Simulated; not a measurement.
# S, PBE: a self-consistent calculation at fixed positions

Program: an electronic-structure code (development build), plane waves with its own PAW datasets. The system is an isolated atom, molecule or cluster in a periodic box.

## Input

Lengths are in Å, energies in eV and positions fractional. Keys for the starting density, mixing and convergence are left out.

```yaml
crystal:
  lattice:
    - [7.860345, 0.0, 0.0]
    - [0.0, 7.520597, 0.0]
    - [0.0, 0.0, 8.562915]
  atoms:
    - { symbol: S, position: [0.16823, 0.103932, 0.636028] }
kpoints:
  mp_grid: { grid: [1, 1, 1], shift: [0.0, 0.0, 0.0] }
magnetization:
  spin_polarized: false
scf:
  occupations: { method: fermi_dirac }
  lower_state_search: "off"
hamiltonian:
  pseudopotentials: { kind: paw }
  xc: pbe
basis:
  ecutwfc: 420
```

## Result

- Free energy: -898.3439 eV per cell, -898.3439 eV per atom (its zero depends on the PAW datasets)
- Energy extrapolated to zero smearing: -898.1529 eV per cell
- Valence electrons: 6
- k-points at the start of the run: 1
- Spin: not polarised

Electrons near each atom are the smooth valence density's integral over a sphere (radii in Å: S 1.32). The spheres may overlap, only waves up to 11 Å⁻¹ are summed, and the values aren't ionic charges.

| Atom | Electrons |
|---|---|
| S 1 | 4.69 |

Long-wave Fourier components of the smooth valence density, as its integral over the cell times exp(-iG·r), in electrons:

| h k l | d, Å | Re | Im |
|---|---|---|---|
| 0 0 1 | 8.563 | -3.52 | 4.04 |
| 1 0 0 | 7.860 | 2.58 | -4.57 |
| 0 1 0 | 7.521 | 4.12 | -3.15 |
| 1 0 1 | 5.791 | 1.57 | 4.42 |
| 1 0 -1 | 5.791 | -4.60 | 0.94 |
| 0 1 1 | 5.651 | -0.29 | 4.63 |
| 0 1 -1 | 5.651 | -4.55 | -0.93 |
| 1 1 0 | 5.434 | -0.63 | -4.50 |
| 1 -1 0 | 5.434 | 4.18 | -1.79 |
| 1 1 1 | 4.588 | 3.42 | 2.22 |
| 1 1 -1 | 4.588 | -2.67 | 3.08 |
| 1 -1 1 | 4.588 | -1.25 | 3.88 |
| 1 -1 -1 | 4.588 | -3.67 | -1.77 |
| 0 0 2 | 4.282 | -0.53 | -3.81 |

This state isn't known to be the ground state.
